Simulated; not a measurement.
# Al, r2SCAN: a self-consistent calculation at fixed positions

Program: an electronic-structure code (development build), plane waves with its own PAW datasets. The system is an isolated atom, molecule or cluster in a periodic box.

## Input

Lengths are in Å, energies in eV and positions fractional. Keys for the starting density, mixing and convergence are left out.

```yaml
crystal:
  lattice:
    - [10.801086, 0.0, 0.0]
    - [0.0, 11.889117, 0.0]
    - [0.0, 0.0, 9.344426]
  atoms:
    - { symbol: Al, position: [0.079971, 0.681214, 0.174195] }
kpoints:
  mp_grid: { grid: [1, 1, 1], shift: [0.0, 0.0, 0.0] }
magnetization:
  spin_polarized: false
scf:
  occupations: { method: gaussian, width: 0.0247 }
  lower_state_search: "off"
hamiltonian:
  pseudopotentials: { kind: paw }
  xc: r2scan
basis:
  ecutwfc: 500
```

## Result

- Free energy: -536.3205 eV per cell, -536.3205 eV per atom (its zero depends on the PAW datasets)
- Energy extrapolated to zero smearing: -536.3095 eV per cell
- Valence electrons: 3
- k-points at the start of the run: 1
- Spin: not polarised

Electrons near each atom are the smooth valence density's integral over a sphere (radii in Å: Al 1.40). The spheres may overlap, only waves up to 11 Å⁻¹ are summed, and the values aren't ionic charges.

| Atom | Electrons |
|---|---|
| Al 1 | 1.51 |

Long-wave Fourier components of the smooth valence density, as its integral over the cell times exp(-iG·r), in electrons:

| h k l | d, Å | Re | Im |
|---|---|---|---|
| 0 1 0 | 11.889 | -1.09 | 2.36 |
| 1 0 0 | 10.801 | 2.23 | -1.23 |
| 0 0 1 | 9.344 | 1.17 | -2.26 |
| 1 1 0 | 7.995 | 0.16 | 2.21 |
| 1 -1 0 | 7.995 | -1.78 | -1.32 |
| 0 1 1 | 7.347 | 1.36 | 1.75 |
| 0 1 -1 | 7.347 | -2.21 | 0.10 |
| 1 0 1 | 7.067 | -0.06 | -2.17 |
| 1 0 -1 | 7.067 | 1.80 | 1.21 |
| 1 1 1 | 6.075 | 1.74 | 0.75 |
| 1 1 -1 | 6.075 | -1.62 | 0.99 |
| 1 -1 1 | 6.075 | -1.70 | 0.84 |
| 1 -1 -1 | 6.075 | 0.30 | -1.87 |
| 0 2 0 | 5.945 | -1.12 | -1.31 |

This state isn't known to be the ground state.
